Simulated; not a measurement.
# Ge6ScCo6Al, PBEsol: a self-consistent calculation at fixed positions

Program: an electronic-structure code (development build), plane waves with its own PAW datasets. The cell is a crystal's, with a point defect. It was generated, and needn't be a real material.

## Input

Lengths are in Å, energies in eV and positions fractional. Keys for the starting density, mixing and convergence are left out.

```yaml
crystal:
  lattice:
    - [2.610364, 4.40505, 0.027855]
    - [-2.574761, 4.384494, 0.035631]
    - [-0.011997, 0.056549, 8.363991]
  atoms:
    - { symbol: Ge, position: [0.342883, 0.335038, 0.001542] }
    - { symbol: Ge, position: [0.672294, 0.633974, 0.003371] }
    - { symbol: Ge, position: [0.026602, 0.987107, 0.347524] }
    - { symbol: Ge, position: [0.030545, 0.957221, 0.643803] }
    - { symbol: Sc, position: [0.956414, 0.019205, 0.007366] }
    - { symbol: Co, position: [0.507149, 0.486578, 0.254229] }
    - { symbol: Co, position: [0.488557, 0.041502, 0.246558] }
    - { symbol: Co, position: [0.007037, 0.485433, 0.262803] }
    - { symbol: Co, position: [0.011118, 0.493273, 0.768449] }
    - { symbol: Co, position: [0.507804, 0.964244, 0.742758] }
    - { symbol: Co, position: [0.533122, 0.516294, 0.765619] }
    - { symbol: Ge, position: [0.358452, 0.30807, 0.489916] }
    - { symbol: Ge, position: [0.677728, 0.607681, 0.507853] }
    - { symbol: Al, position: [0.989699, 0.717706, 0.498835] }
kpoints:
  mp_grid: { grid: [4, 4, 2], shift: [0.5, 0.0, 0.0] }
magnetization:
  spin_polarized: false
scf:
  occupations: { method: methfessel_paxton, width: 0.0709 }
  lower_state_search: "off"
hamiltonian:
  pseudopotentials: { kind: paw }
  xc: pbesol
basis:
  ecutwfc: 420
```

## Result

- Free energy: -58706.0601 eV per cell, -4193.2900 eV per atom (its zero depends on the PAW datasets)
- Energy extrapolated to zero smearing: -58706.0581 eV per cell
- Valence electrons: 200
- k-points at the start of the run: 16
- Spin: not polarised

Electrons near each atom are the smooth valence density's integral over a sphere (radii in Å: Ge 1.40, Sc 1.40, Co 1.39, Al 1.40). The spheres may overlap, only waves up to 11 Å⁻¹ are summed, and the values aren't ionic charges.

| Atom | Electrons |
|---|---|
| Ge 1 | 13.16 |
| Ge 2 | 13.21 |
| Ge 3 | 13.45 |
| Ge 4 | 13.47 |
| Sc 5 | 9.48 |
| Co 6 | 16.97 |
| Co 7 | 16.85 |
| Co 8 | 17.02 |
| Co 9 | 16.87 |
| Co 10 | 16.82 |
| Co 11 | 17.02 |
| Ge 12 | 13.46 |
| Ge 13 | 13.53 |
| Al 14 | 5.06 |

Long-wave Fourier components of the smooth valence density, as its integral over the cell times exp(-iG·r), in electrons:

| h k l | d, Å | Re | Im |
|---|---|---|---|
| 0 0 1 | 8.363 | -6.78 | -1.65 |
| 1 0 0 | 4.482 | -21.1 | 1.90 |
| 0 1 0 | 4.450 | -26.3 | -2.60 |
| 1 1 0 | 4.394 | -16.2 | -3.09 |
| 0 0 2 | 4.182 | -37.8 | 5.85 |
| 1 0 1 | 3.958 | -10.8 | 3.67 |
| 0 1 1 | 3.944 | -20.0 | -3.20 |
| 1 0 -1 | 3.943 | -2.18 | 3.82 |
| 0 1 -1 | 3.913 | 5.36 | -1.65 |
| 1 1 1 | 3.913 | 3.49 | -0.46 |
| 1 1 -1 | 3.868 | -13.7 | 1.65 |
| 1 0 2 | 3.064 | 8.04 | 5.75 |
| 0 1 2 | 3.062 | 7.36 | -12.9 |
| 1 1 2 | 3.051 | 11.2 | 2.38 |

This state isn't known to be the ground state.
